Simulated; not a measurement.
# YS2Tl, a composed functional with spin-orbit coupling: a self-consistent calculation at fixed positions

Program: an electronic-structure code (development build), plane waves with its own PAW datasets. The cell is a known structure type with other elements put in, then strained and with its atoms displaced. It was generated, and needn't be a real material.

## Input

Lengths are in Å, energies in eV and positions fractional. Keys for the starting density, mixing and convergence are left out.

```yaml
crystal:
  lattice:
    - [2.025521, 3.438786, -0.02834]
    - [-1.880177, 3.354871, 0.012477]
    - [-2.005827, 1.072993, 7.42901]
  atoms:
    - { symbol: "Y", position: [0.984512, 0.938064, 0.00223] }
    - { symbol: S, position: [0.294799, 0.415307, 0.770073] }
    - { symbol: S, position: [0.768614, 0.516742, 0.224348] }
    - { symbol: Tl, position: [0.496916, 0.973241, 0.49554] }
kpoints:
  mp_grid: { grid: [3, 3, 1], shift: [0, 0, 0] }
magnetization:
  noncollinear: true
  spin_orbit: true
scf:
  occupations: { method: cold, width: 0.0191 }
hamiltonian:
  pseudopotentials: { kind: paw_fr }
  xc: { exchange: pbe, correlation: pbe, exx: { coeff: 0.153 } }
basis:
  ecutwfc: 420
```

## Result

The hybrid ran on the mesh above. Its free energy and density were then corrected to a 5×6×3 mesh, by adding the change that a PBE run showed between the two meshes.

- Free energy: -17124.1915 eV per cell, -4281.0479 eV per atom (its zero depends on the PAW datasets)
- Valence electrons: 36
- k-points at the start of the run: 5
- Spin: spinor wavefunctions, with every site's spin moment under 0.01 μB

Electrons near each atom are the smooth valence density's integral over a sphere (radii in Å: Y 1.40, S 1.32, Tl 1.40). The spheres may overlap, only waves up to 11 Å⁻¹ are summed, and the values aren't ionic charges.

| Atom | Electrons |
|---|---|
| Y 1 | 8.81 |
| S 2 | 5.35 |
| S 3 | 5.40 |
| Tl 4 | 11.22 |

Long-wave Fourier components of the smooth valence density, as the integral over the cell of the density times exp(-iG·r), in electrons:

| h k l | d, Å | Re | Im |
|---|---|---|---|
| 0 0 1 | 7.410 | -0.59 | -0.41 |
| 0 0 2 | 3.705 | 7.86 | 0.05 |
| 1 0 0 | 3.396 | -2.48 | 0.57 |
| 1 1 0 | 3.358 | -3.99 | 1.29 |
| 1 0 -1 | 3.312 | 7.27 | 1.94 |
| 0 1 1 | 3.293 | -1.07 | 0.88 |
| 1 1 1 | 3.243 | 6.31 | 4.03 |
| 0 1 0 | 3.170 | 6.94 | 2.17 |
| 1 0 1 | 2.903 | 16.5 | -0.18 |
| 1 1 -1 | 2.902 | 15.6 | 3.40 |
| 0 1 2 | 2.872 | 15.9 | 4.46 |
| 1 0 -2 | 2.752 | -2.60 | 1.09 |
| 1 1 2 | 2.693 | -2.14 | 0.59 |
| 0 1 -1 | 2.642 | -3.68 | 0.56 |

This state isn't known to be the ground state.
